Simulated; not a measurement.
# Se3PtPd2Al2, r2SCAN +U: a self-consistent calculation at fixed positions

Program: an electronic-structure code (development build), plane waves with its own PAW datasets. The cell is a crystal's, with a point defect. It was generated, and needn't be a real material.

## Input

Lengths are in Å, energies in eV and positions fractional. Keys for the starting density, mixing and convergence are left out.

```yaml
crystal:
  lattice:
    - [-0.101388, 5.660673, 0.025305]
    - [5.739818, -0.101388, -0.164953]
    - [2.979587, 2.75504, -5.305679]
  atoms:
    - { symbol: Se, position: [0.357995, 0.373399, 0.760771] }
    - { symbol: Se, position: [0.630538, 0.13094, 0.215219] }
    - { symbol: Pt, position: [0.886574, 0.890508, 0.742291] }
    - { symbol: Se, position: [0.148087, 0.638952, 0.23363] }
    - { symbol: Pd, position: [0.979588, 1.2e-05, 0.998477], spin: 0.74 }
    - { symbol: Pd, position: [0.765246, 0.234549, 0.446165], spin: -0.74 }
    - { symbol: Al, position: [0.450227, 0.516544, 0.9904] }
    - { symbol: Al, position: [0.249902, 0.744117, 0.495951] }
kpoints:
  mp_grid: { grid: [4, 4, 4], shift: [0.5, 0.0, 0.0] }
magnetization:
  spin_polarized: true
scf:
  occupations: { method: fermi_dirac }
  lower_state_search: "off"
hamiltonian:
  pseudopotentials: { kind: paw }
  xc: r2scan
  hubbard:
    projectors: all-electron-ortho-atomic
    sites: [{ species: Pd, l: d, u: 4.3, j: 0.58 }]
basis:
  ecutwfc: 500
```

## Result

- Free energy: -44022.3397 eV per cell, -5502.7925 eV per atom (its zero depends on the PAW datasets)
- Valence electrons: 108
- Spin: collinear
- Total spin moment of the cell: about -0.3 μB

Electrons near each atom are the smooth valence density's integral over a sphere (radii in Å: Se 1.40, Pt 1.40, Pd 1.40, Al 1.40). The spheres may overlap, only waves up to 11 Å⁻¹ are summed, and the values aren't ionic charges. The spin moments are the program's own, from other spheres that don't overlap.

| Atom | Electrons | Spin moment, μB |
|---|---|---|
| Se 1 | 15.36 | 0.01 |
| Se 2 | 15.47 | 0.01 |
| Pt 3 | 17.19 | -0.10 |
| Se 4 | 15.38 | -0.01 |
| Pd 5 | 17.78 | 0.04 |
| Pd 6 | 17.55 | -0.14 |
| Al 7 | 2.39 | 0.00 |
| Al 8 | 2.31 | 0.00 |

Long-wave Fourier components of the smooth valence density, as its integral over the cell times exp(-iG·r), in electrons:

| h k l | d, Å | Re | Im |
|---|---|---|---|
| 0 0 1 | 5.229 | 5.47 | -3.27 |
| 0 1 1 | 5.155 | 8.14 | 11.9 |
| 1 0 0 | 4.992 | 16.6 | 13.2 |
| 1 0 1 | 4.960 | 14.7 | -8.23 |
| 0 1 0 | 4.904 | 17.4 | -13.2 |
| 1 -1 0 | 4.098 | 0.83 | 7.26 |
| 1 1 1 | 3.957 | -0.31 | -1.39 |
| 1 -1 -1 | 3.303 | 21.7 | -50.6 |
| 1 1 2 | 3.211 | 25.7 | -35.1 |
| 1 -1 1 | 3.153 | 21.0 | 48.5 |
| 1 1 0 | 3.103 | 28.8 | 45.6 |
| 0 1 2 | 3.059 | 19.1 | -11.6 |
| 1 0 -1 | 2.978 | 4.05 | -11.1 |
| 1 0 2 | 2.958 | 7.05 | 13.6 |

This state isn't known to be the ground state.
